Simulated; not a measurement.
# In3H3Sn3, PBE: a self-consistent calculation at fixed positions

Program: an electronic-structure code (development build), plane waves with its own PAW datasets. The cell is a known structure type with other elements put in, then strained and with its atoms displaced. It was generated, and needn't be a real material.

## Input

Lengths are in Å, energies in eV and positions fractional. Keys for the starting density, mixing and convergence are left out.

```yaml
crystal:
  lattice:
    - [7.11559, -0.047142, -0.08452]
    - [-3.598621, 6.117627, 0.149835]
    - [-0.045188, 0.066412, 3.862506]
  atoms:
    - { symbol: In, position: [0.338162, 0.68029, 0.950647] }
    - { symbol: In, position: [0.668137, 0.338015, 0.005361] }
    - { symbol: H, position: [0.621807, 0.996777, 0.485954] }
    - { symbol: H, position: [0.392318, 0.401576, 0.485294] }
    - { symbol: H, position: [0.017698, 0.595327, 0.552147] }
    - { symbol: In, position: [8.0e-05, 0.992933, 0.479693] }
    - { symbol: Sn, position: [0.271826, 0.001926, 0.009726] }
    - { symbol: Sn, position: [0.728896, 0.73484, 0.959494] }
    - { symbol: Sn, position: [0.012934, 0.26521, 0.002532] }
kpoints:
  mp_grid: { grid: [3, 3, 5], shift: [0.5, 0.5, 0.5] }
magnetization:
  spin_polarized: false
scf:
  occupations: { method: fermi_dirac }
  lower_state_search: "off"
hamiltonian:
  pseudopotentials: { kind: paw }
  xc: pbe
basis:
  ecutwfc: 420
```

## Result

- Free energy: -34905.6319 eV per cell, -3878.4035 eV per atom (its zero depends on the PAW datasets)
- Energy extrapolated to zero smearing: -34905.5619 eV per cell
- Valence electrons: 84
- k-points at the start of the run: 23
- Spin: not polarised

Electrons near each atom are the smooth valence density's integral over a sphere (radii in Å: In 1.40, H 0.66, Sn 1.40). The spheres may overlap, only waves up to 11 Å⁻¹ are summed, and the values aren't ionic charges.

| Atom | Electrons |
|---|---|
| In 1 | 11.61 |
| In 2 | 11.56 |
| H 3 | 0.52 |
| H 4 | 0.52 |
| H 5 | 0.52 |
| In 6 | 11.91 |
| Sn 7 | 12.48 |
| Sn 8 | 12.47 |
| Sn 9 | 12.40 |

Long-wave Fourier components of the smooth valence density, as its integral over the cell times exp(-iG·r), in electrons:

| h k l | d, Å | Re | Im |
|---|---|---|---|
| 1 -1 0 | 6.177 | 9.48 | -0.12 |
| 1 0 0 | 6.109 | 8.06 | -0.80 |
| 0 1 0 | 6.091 | 9.67 | 0.97 |
| 0 0 1 | 3.860 | 35.4 | 3.13 |
| 2 -1 0 | 3.557 | 14.5 | 19.1 |
| 1 -2 0 | 3.546 | 13.9 | -16.9 |
| 1 1 0 | 3.507 | 12.5 | -19.3 |
| 1 -1 -1 | 3.330 | -5.97 | 0.10 |
| 0 1 1 | 3.313 | -13.1 | -3.53 |
| 1 0 -1 | 3.267 | -8.95 | 1.76 |
| 1 0 1 | 3.259 | -9.66 | -2.66 |
| 1 -1 1 | 3.219 | -11.1 | -0.35 |
| 0 1 -1 | 3.211 | -3.07 | 2.23 |
| 2 -2 0 | 3.089 | -6.43 | 1.16 |

This state isn't known to be the ground state.
